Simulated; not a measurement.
# Cd2P8, r2SCAN with spin-orbit coupling: a self-consistent calculation at fixed positions

Program: an electronic-structure code (development build), plane waves with its own PAW datasets. The cell is strained, with displaced atoms. It was generated, and needn't be a real material.

## Input

Lengths are in Å, energies in eV and positions fractional. Keys for the starting density, mixing and convergence are left out.

```yaml
crystal:
  lattice:
    - [5.259144, -0.081333, -0.046215]
    - [-0.080098, 5.04249, -0.015862]
    - [1.191456, -0.042542, 7.491626]
  atoms:
    - { symbol: Cd, position: [0.015595, 0.011741, 0.957958] }
    - { symbol: Cd, position: [0.049631, 0.514983, 0.503211] }
    - { symbol: P, position: [0.215994, 0.278565, 0.755213] }
    - { symbol: P, position: [0.778503, 0.748485, 0.7415] }
    - { symbol: P, position: [0.718967, 0.642068, 0.269769] }
    - { symbol: P, position: [0.291677, 0.216092, 0.257967] }
    - { symbol: P, position: [0.411585, 0.934457, 0.404593] }
    - { symbol: P, position: [0.570478, 0.426626, 0.112402] }
    - { symbol: P, position: [0.561424, 0.083871, 0.621301] }
    - { symbol: P, position: [0.40661, 0.585303, 0.902933] }
kpoints:
  mp_grid: { grid: [4, 4, 3], shift: [0.5, 0.5, 0.5] }
magnetization:
  noncollinear: true
  spin_orbit: true
scf:
  occupations: { method: fermi_dirac }
hamiltonian:
  pseudopotentials: { kind: paw_fr }
  xc: r2scan
basis:
  ecutwfc: 500
```

## Result

- Free energy: -22588.6153 eV per cell, -2258.8615 eV per atom (its zero depends on the PAW datasets)
- Energy extrapolated to zero smearing: -22588.6039 eV per cell
- Valence electrons: 80
- k-points at the start of the run: 24
- Spin: spinor wavefunctions, with every site's spin moment under 0.01 μB

Electrons near each atom are the smooth valence density's integral over a sphere (radii in Å: Cd 1.40, P 1.39). The spheres may overlap, only waves up to 11 Å⁻¹ are summed, and the values aren't ionic charges.

| Atom | Electrons |
|---|---|
| Cd 1 | 18.90 |
| Cd 2 | 18.84 |
| P 3 | 5.06 |
| P 4 | 4.65 |
| P 5 | 5.02 |
| P 6 | 5.22 |
| P 7 | 5.17 |
| P 8 | 5.67 |
| P 9 | 4.89 |
| P 10 | 4.88 |

Long-wave Fourier components of the smooth valence density, as its integral over the cell times exp(-iG·r), in electrons:

| h k l | d, Å | Re | Im |
|---|---|---|---|
| 0 0 1 | 7.502 | -1.35 | 5.34 |
| 1 0 0 | 5.199 | 20.9 | -7.81 |
| 0 1 0 | 5.041 | -1.98 | -0.44 |
| 1 0 1 | 4.605 | 0.93 | 10.3 |
| 0 1 -1 | 4.197 | 23.9 | -7.68 |
| 0 1 1 | 4.171 | 23.2 | 2.36 |
| 1 0 -1 | 4.005 | -0.35 | -3.58 |
| 0 0 2 | 3.751 | 20.4 | 7.53 |
| 1 -1 0 | 3.675 | 7.26 | 0.48 |
| 1 1 0 | 3.566 | -5.63 | 1.94 |
| 1 -1 1 | 3.453 | 28.5 | 0.66 |
| 1 1 1 | 3.349 | 29.0 | -5.24 |
| 1 0 2 | 3.281 | 28.7 | 0.80 |
| 1 -1 -1 | 3.166 | 35.6 | -5.39 |

This state isn't known to be the ground state.
